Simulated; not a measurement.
# BrLuO4Bi2, a composed functional: a self-consistent calculation at fixed positions

Program: an electronic-structure code (development build), plane waves with its own PAW datasets. The cell is a known structure type with other elements put in, at an estimated volume. It was generated, and needn't be a real material.

## Input

Lengths are in Å, energies in eV and positions fractional. Keys for the starting density, mixing and convergence are left out.

```yaml
crystal:
  lattice:
    - [3.822184, 0.0, 0.0]
    - [0.0, 3.822184, 0.0]
    - [0.0, 0.0, 8.853646]
  atoms:
    - { symbol: Br, position: [0.0, 0.0, 0.5] }
    - { symbol: Lu, position: [0.0, 0.0, 0.0] }
    - { symbol: O, position: [0.5, 0.0, 0.848] }
    - { symbol: O, position: [0.0, 0.5, 0.848] }
    - { symbol: O, position: [0.5, 0.0, 0.152] }
    - { symbol: O, position: [0.0, 0.5, 0.152] }
    - { symbol: Bi, position: [0.5, 0.5, 0.7193] }
    - { symbol: Bi, position: [0.5, 0.5, 0.2807] }
kpoints:
  mp_grid: { grid: [3, 3, 1], shift: [0, 0, 0] }
magnetization:
  spin_polarized: false
scf:
  occupations: { method: fermi_dirac, width: 0.0103 }
hamiltonian:
  pseudopotentials: { kind: paw }
  xc: { exchange: pbe, correlation: pbe, exx: { coeff: 0.416 } }
basis:
  ecutwfc: 420
```

## Result

The hybrid ran on the mesh above. Its free energy and density were then corrected to a 5×5×2 mesh, by adding the change that a PBE run showed between the two meshes.

- Free energy: -44584.6052 eV per cell, -5573.0757 eV per atom (its zero depends on the PAW datasets)
- Valence electrons: 86
- k-points at the start of the run: 3
- Spin: not polarised

Electrons near each atom are the smooth valence density's integral over a sphere (radii in Å: Br 1.40, Lu 1.40, O 0.95, Bi 1.40). The spheres may overlap, only waves up to 11 Å⁻¹ are summed, and the values aren't ionic charges.

| Atom | Electrons |
|---|---|
| Br 1 | 6.16 |
| Lu 2 | 22.90 |
| O 3 | 5.78 |
| O 4 | 5.78 |
| O 5 | 5.78 |
| O 6 | 5.78 |
| Bi 7 | 12.71 |
| Bi 8 | 12.71 |

Long-wave Fourier components of the smooth valence density, as its integral over the cell times exp(-iG·r), in electrons:

| h k l | d, Å | Re | Im |
|---|---|---|---|
| 0 0 1 | 8.854 | 25.6 | 0.00 |
| 0 0 2 | 4.427 | -1.69 | 0.00 |
| 0 1 0 | 3.822 | 4.22 | 0.00 |
| 1 0 0 | 3.822 | 4.22 | 0.00 |
| 0 1 1 | 3.509 | 18.6 | 0.00 |
| 0 1 -1 | 3.509 | 18.6 | 0.00 |
| 1 0 1 | 3.509 | 18.6 | 0.00 |
| 1 0 -1 | 3.509 | 18.6 | 0.00 |
| 0 0 3 | 2.951 | 5.34 | 0.00 |
| 0 1 2 | 2.893 | 33.4 | 0.00 |
| 0 1 -2 | 2.893 | 33.4 | 0.00 |
| 1 0 2 | 2.893 | 33.4 | 0.00 |
| 1 0 -2 | 2.893 | 33.4 | 0.00 |
| 1 1 0 | 2.703 | 15.4 | 0.00 |

This state isn't known to be the ground state.
